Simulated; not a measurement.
# HoS2Na, r2SCAN: a self-consistent calculation at fixed positions

Program: an electronic-structure code (development build), plane waves with its own PAW datasets. The cell matches entry 4030529 of the Crystallography Open Database, at 1.001 times its volume per atom.

## Input

Lengths are in Å, energies in eV and positions fractional. Keys for the starting density, mixing and convergence are left out.

```yaml
crystal:
  lattice:
    - [1.978128, 3.426217, 0.0]
    - [-1.978128, 3.426217, 0.0]
    - [0.0, -2.284141, 6.615472]
  atoms:
    - { symbol: Ho, position: [0.0, 0.0, 0.0] }
    - { symbol: S, position: [0.25749, 0.25749, 0.77247] }
    - { symbol: S, position: [0.74251, 0.74251, 0.22753] }
    - { symbol: Na, position: [0.5, 0.5, 0.5] }
kpoints:
  mp_grid: { grid: [5, 5, 3], shift: [0.5, 0.5, 0.5] }
magnetization:
  spin_polarized: false
scf:
  occupations: { method: fermi_dirac, width: 0.0107 }
hamiltonian:
  pseudopotentials: { kind: paw }
  xc: r2scan
basis:
  ecutwfc: 500
```

## Result

- Free energy: -14635.8586 eV per cell, -3658.9647 eV per atom (its zero depends on the PAW datasets)
- Energy extrapolated to zero smearing: -14635.8513 eV per cell
- Valence electrons: 42
- k-points at the start of the run: 38 (the crystal's symmetry wasn't imposed)
- Spin: not polarised

Electrons near each atom are the smooth valence density's integral over a sphere (radii in Å: Ho 1.40, S 1.32, Na 1.40). The spheres may overlap, only waves up to 11 Å⁻¹ are summed, and the values aren't ionic charges.

| Atom | Electrons |
|---|---|
| Ho 1 | 18.85 |
| S 2 | 5.41 |
| S 3 | 5.41 |
| Na 4 | 8.25 |

Long-wave Fourier components of the smooth valence density, as its integral over the cell times exp(-iG·r), in electrons:

| h k l | d, Å | Re | Im |
|---|---|---|---|
| 0 0 1 | 6.615 | 11.9 | 0.00 |
| 0 1 0 | 3.376 | 7.23 | 0.00 |
| 1 0 0 | 3.376 | 7.22 | 0.00 |
| 1 1 -1 | 3.376 | 7.23 | 0.00 |
| 0 0 2 | 3.308 | 15.3 | 0.00 |
| 1 1 0 | 3.239 | 14.9 | 0.00 |
| 0 1 -1 | 3.239 | 14.9 | 0.00 |
| 1 0 -1 | 3.239 | 15.0 | 0.00 |
| 0 1 1 | 2.819 | 24.1 | 0.00 |
| 1 0 1 | 2.819 | 24.1 | 0.00 |
| 1 1 -2 | 2.819 | 24.1 | 0.00 |
| 1 1 1 | 2.594 | 4.90 | 0.00 |
| 0 1 -2 | 2.594 | 4.90 | 0.00 |
| 1 0 -2 | 2.594 | 4.89 | 0.00 |

This state isn't known to be the ground state.
